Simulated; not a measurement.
# PuAu2Si2, PBE: a self-consistent calculation at fixed positions

Program: an electronic-structure code (development build), plane waves with its own PAW datasets. The cell matches entry 1510460 of the Crystallography Open Database, at 1.014 times its volume per atom.

## Input

Lengths are in Å, energies in eV and positions fractional. Keys for the starting density, mixing and convergence are left out.

```yaml
crystal:
  lattice:
    - [0.0, 4.271137, 0.0]
    - [4.271137, 0.0, 0.0]
    - [2.135569, 2.135569, -5.121647]
  atoms:
    - { symbol: Pu, position: [0.0, 0.0, 0.0] }
    - { symbol: Au, position: [0.75, 0.25, 0.5] }
    - { symbol: Au, position: [0.25, 0.75, 0.5] }
    - { symbol: Si, position: [0.3312, 0.3312, 0.3376] }
    - { symbol: Si, position: [0.6688, 0.6688, 0.6624] }
kpoints:
  mp_grid: { grid: [5, 5, 4], shift: [0.0, 0.0, 0.0] }
magnetization:
  spin_polarized: false
scf:
  occupations: { method: fermi_dirac }
  lower_state_search: "off"
hamiltonian:
  pseudopotentials: { kind: paw }
  xc: pbe
basis:
  ecutwfc: 420
```

## Result

- Free energy: -42638.1166 eV per cell, -8527.6233 eV per atom (its zero depends on the PAW datasets)
- Energy extrapolated to zero smearing: -42637.7857 eV per cell
- Valence electrons: 62
- k-points at the start of the run: 33
- Spin: not polarised

Electrons near each atom are the smooth valence density's integral over a sphere (radii in Å: Pu 1.40, Au 1.40, Si 1.40). The spheres may overlap, only waves up to 11 Å⁻¹ are summed, and the values aren't ionic charges.

| Atom | Electrons |
|---|---|
| Pu 1 | 13.13 |
| Au 2 | 18.51 |
| Au 3 | 18.51 |
| Si 4 | 4.18 |
| Si 5 | 4.18 |

Long-wave Fourier components of the smooth valence density, as the integral over the cell of the density times exp(-iG·r), in electrons:

| h k l | d, Å | Re | Im |
|---|---|---|---|
| 0 0 1 | 5.122 | -22.5 | 0.00 |
| 0 1 0 | 3.942 | 8.00 | 0.00 |
| 0 1 1 | 3.942 | 8.00 | 0.00 |
| 1 0 0 | 3.942 | 8.00 | 0.00 |
| 1 0 1 | 3.942 | 8.00 | 0.00 |
| 1 1 1 | 3.020 | -13.9 | 0.00 |
| 1 -1 0 | 3.020 | -13.9 | 0.00 |
| 0 1 -1 | 2.667 | 7.64 | 0.00 |
| 1 0 2 | 2.667 | 7.64 | 0.00 |
| 0 1 2 | 2.667 | 7.64 | 0.00 |
| 1 0 -1 | 2.667 | 7.64 | 0.00 |
| 1 1 0 | 2.602 | 25.5 | 0.00 |
| 1 1 2 | 2.602 | 25.5 | 0.00 |
| 1 -1 1 | 2.602 | 25.5 | 0.00 |

This state isn't known to be the ground state.
